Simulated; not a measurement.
# BeSe6AgGe, a composed functional: a self-consistent calculation at fixed positions

Program: an electronic-structure code (development build), plane waves with its own PAW datasets. The cell is a crystal's, with a point defect. It was generated, and needn't be a real material.

## Input

Lengths are in Å, energies in eV and positions fractional. Keys for the starting density, mixing and convergence are left out.

```yaml
crystal:
  lattice:
    - [6.372241, -0.016353, 0.058328]
    - [3.200333, -5.563245, 0.035653]
    - [1.96914, 0.002659, -6.63801]
  atoms:
    - { symbol: Be, position: [0.31795, 0.361554, 0.003258] }
    - { symbol: Se, position: [0.380883, 0.682151, 0.722977] }
    - { symbol: Se, position: [0.951068, 0.626295, 0.277248] }
    - { symbol: Ag, position: [0.649195, 0.679712, 0.016464] }
    - { symbol: Se, position: [0.719257, 0.018243, 0.7879] }
    - { symbol: Se, position: [0.250318, 0.021126, 0.242717] }
    - { symbol: Ge, position: [0.073893, 0.987946, 0.801406] }
    - { symbol: Se, position: [0.530442, 0.363289, 0.287879] }
    - { symbol: Se, position: [0.15341, 0.316166, 0.706844] }
kpoints:
  mp_grid: { grid: [2, 2, 2], shift: [0, 0, 0] }
magnetization:
  spin_polarized: false
scf:
  occupations: { method: methfessel_paxton, width: 0.0139 }
hamiltonian:
  pseudopotentials: { kind: paw }
  xc: { exchange: pbe, correlation: pbe, exx: { coeff: 0.262 } }
basis:
  ecutwfc: 420
```

## Result

The hybrid ran on the mesh above. Its free energy and density were then corrected to a 4×3×3 mesh, by adding the change that a PBE run showed between the two meshes.

- Free energy: -44800.2536 eV per cell, -4977.8060 eV per atom (its zero depends on the PAW datasets)
- Valence electrons: 131
- k-points at the start of the run: 8
- Spin: not polarised

Electrons near each atom are the smooth valence density's integral over a sphere (radii in Å: Be 1.31, Se 1.40, Ag 1.40, Ge 1.40). The spheres may overlap, only waves up to 11 Å⁻¹ are summed, and the values aren't ionic charges.

| Atom | Electrons |
|---|---|
| Be 1 | 1.29 |
| Se 2 | 15.36 |
| Se 3 | 14.60 |
| Ag 4 | 17.91 |
| Se 5 | 15.08 |
| Se 6 | 14.67 |
| Ge 7 | 13.64 |
| Se 8 | 14.59 |
| Se 9 | 14.85 |

Long-wave Fourier components of the smooth valence density, as its integral over the cell times exp(-iG·r), in electrons:

| h k l | d, Å | Re | Im |
|---|---|---|---|
| 0 0 1 | 6.656 | 14.4 | 9.70 |
| 0 1 0 | 5.555 | 1.64 | 10.8 |
| 1 1 0 | 5.377 | -2.41 | -10.7 |
| 1 0 0 | 5.352 | -4.81 | -7.58 |
| 1 1 1 | 4.784 | -5.64 | -0.44 |
| 1 0 1 | 4.772 | -0.45 | 22.0 |
| 0 1 -1 | 4.270 | 6.30 | -3.09 |
| 0 1 1 | 4.260 | 5.57 | 32.5 |
| 1 1 -1 | 3.763 | -1.90 | -23.8 |
| 1 0 -1 | 3.751 | -11.4 | 8.77 |
| 0 0 2 | 3.328 | -57.8 | 6.74 |
| 1 1 2 | 3.195 | -24.0 | -2.38 |
| 1 0 2 | 3.194 | -21.7 | 28.9 |
| 1 2 0 | 3.177 | 25.2 | -2.92 |

This state isn't known to be the ground state.
